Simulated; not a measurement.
# O4Br4Sn4, a composed functional: a self-consistent calculation at fixed positions

Program: an electronic-structure code (development build), plane waves with its own PAW datasets. The cell is a known structure type with other elements put in, at an estimated volume. It was generated, and needn't be a real material.

## Input

Lengths are in Å, energies in eV and positions fractional. Keys for the starting density, mixing and convergence are left out.

```yaml
crystal:
  lattice:
    - [6.235103, 0.0, 0.0]
    - [0.0, 4.44274, 0.0]
    - [0.0, 0.0, 10.316521]
  atoms:
    - { symbol: O, position: [0.4027, 0.25, 0.5195] }
    - { symbol: O, position: [0.0973, 0.75, 0.0195] }
    - { symbol: O, position: [0.9027, 0.25, 0.9805] }
    - { symbol: O, position: [0.5973, 0.75, 0.4805] }
    - { symbol: Br, position: [0.3947, 0.25, 0.8638] }
    - { symbol: Br, position: [0.1053, 0.75, 0.3638] }
    - { symbol: Br, position: [0.8947, 0.25, 0.6362] }
    - { symbol: Br, position: [0.6053, 0.75, 0.1362] }
    - { symbol: Sn, position: [0.2122, 0.25, 0.0861] }
    - { symbol: Sn, position: [0.2878, 0.75, 0.5861] }
    - { symbol: Sn, position: [0.7122, 0.25, 0.4139] }
    - { symbol: Sn, position: [0.7878, 0.75, 0.9139] }
kpoints:
  mp_grid: { grid: [3, 4, 2], shift: [0.0, 0.0, 0.5] }
magnetization:
  spin_polarized: false
scf:
  occupations: { method: fermi_dirac }
  lower_state_search: "off"
hamiltonian:
  pseudopotentials: { kind: paw }
  xc: { exchange: r2scan, correlation: pbe }
basis:
  ecutwfc: 500
```

## Result

- Free energy: -37593.2970 eV per cell, -3132.7747 eV per atom (its zero depends on the PAW datasets)
- Energy extrapolated to zero smearing: -37593.1134 eV per cell
- Valence electrons: 108
- k-points at the start of the run: 6
- Spin: not polarised

Electrons near each atom are the smooth valence density's integral over a sphere (radii in Å: O 0.95, Br 1.40, Sn 1.40). The spheres may overlap, only waves up to 11 Å⁻¹ are summed, and the values aren't ionic charges.

| Atom | Electrons |
|---|---|
| O 1 | 5.52 |
| O 2 | 5.52 |
| O 3 | 5.52 |
| O 4 | 5.52 |
| Br 5 | 6.10 |
| Br 6 | 6.10 |
| Br 7 | 6.10 |
| Br 8 | 6.10 |
| Sn 9 | 11.92 |
| Sn 10 | 11.92 |
| Sn 11 | 11.92 |
| Sn 12 | 11.92 |

Long-wave Fourier components of the smooth valence density, as its integral over the cell times exp(-iG·r), in electrons:

| h k l | d, Å | Re | Im |
|---|---|---|---|
| 1 0 1 | 5.336 | 16.2 | 0.00 |
| 1 0 -1 | 5.336 | 16.2 | 0.00 |
| 0 0 2 | 5.158 | 39.4 | 0.00 |
| 0 1 1 | 4.080 | -4.71 | 0.00 |
| 0 1 -1 | 4.080 | 4.71 | 0.00 |
| 1 0 2 | 3.974 | -26.0 | 0.00 |
| 1 0 -2 | 3.974 | 26.0 | 0.00 |
| 1 1 1 | 3.414 | -24.1 | 0.00 |
| 1 1 -1 | 3.414 | -24.1 | 0.00 |
| 1 -1 1 | 3.414 | 24.1 | 0.00 |
| 1 -1 -1 | 3.414 | 24.1 | 0.00 |
| 2 0 0 | 3.118 | -20.6 | 0.00 |
| 1 0 3 | 3.011 | 20.9 | 0.00 |
| 1 0 -3 | 3.011 | 20.9 | 0.00 |

This state isn't known to be the ground state.
